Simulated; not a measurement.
# Au2SrSi2, r2SCAN: a self-consistent calculation at fixed positions

Program: an electronic-structure code (development build), plane waves with its own PAW datasets. The cell is a known structure type with other elements put in, at an estimated volume, with no exact symmetry. It was generated, and needn't be a real material.

## Input

Lengths are in Å, energies in eV and positions fractional. Keys for the starting density, mixing and convergence are left out.

```yaml
crystal:
  lattice:
    - [-0.01450608, 4.42502263, 0.01334867]
    - [4.40583591, -0.01450608, 0.02550693]
    - [2.16607206, 2.18977136, -5.10115225]
  atoms:
    - { symbol: Au, position: [0.635894, 0.225193, 0.543603] }
    - { symbol: Au, position: [0.261849, 0.692923, 0.504055] }
    - { symbol: Sr, position: [0.965649, 0.995262, 0.967133] }
    - { symbol: Si, position: [0.338956, 0.32012, 0.281906] }
    - { symbol: Si, position: [0.57677, 0.641392, 0.761943] }
kpoints:
  mp_grid: { grid: [5, 5, 4], shift: [0.5, 0.0, 0.0] }
magnetization:
  spin_polarized: false
scf:
  occupations: { method: cold, width: 0.0151 }
  lower_state_search: "off"
hamiltonian:
  pseudopotentials: { kind: paw }
  xc: r2scan
basis:
  ecutwfc: 500
```

## Result

- Free energy: -31161.7165 eV per cell, -6232.3433 eV per atom (its zero depends on the PAW datasets)
- Energy extrapolated to zero smearing: -31161.7165 eV per cell
- Valence electrons: 56
- k-points at the start of the run: 51
- Spin: not polarised

Electrons near each atom are the smooth valence density's integral over a sphere (radii in Å: Au 1.40, Sr 1.40, Si 1.40). The spheres may overlap, only waves up to 11 Å⁻¹ are summed, and the values aren't ionic charges.

| Atom | Electrons |
|---|---|
| Au 1 | 18.21 |
| Au 2 | 18.16 |
| Sr 3 | 8.09 |
| Si 4 | 3.55 |
| Si 5 | 3.55 |

Long-wave Fourier components of the smooth valence density, as the integral over the cell of the density times exp(-iG·r), in electrons:

| h k l | d, Å | Re | Im |
|---|---|---|---|
| 0 0 1 | 5.120 | -24.4 | 6.27 |
| 1 0 0 | 4.071 | -7.33 | -2.96 |
| 0 1 0 | 4.064 | 1.28 | -0.82 |
| 1 0 1 | 4.053 | 10.7 | 3.55 |
| 0 1 1 | 4.030 | 9.19 | 2.20 |
| 1 -1 0 | 3.132 | -14.3 | -0.13 |
| 1 1 1 | 3.112 | -15.1 | -7.30 |
| 0 1 -1 | 2.714 | 4.74 | -0.59 |
| 1 0 -1 | 2.711 | 14.4 | 5.25 |
| 1 0 2 | 2.695 | 1.27 | 2.28 |
| 0 1 2 | 2.683 | -2.76 | 1.87 |
| 1 -1 1 | 2.677 | 22.7 | -0.17 |
| 1 1 0 | 2.674 | 20.3 | 11.8 |
| 1 -1 -1 | 2.667 | 20.8 | 3.58 |

This state isn't known to be the ground state.
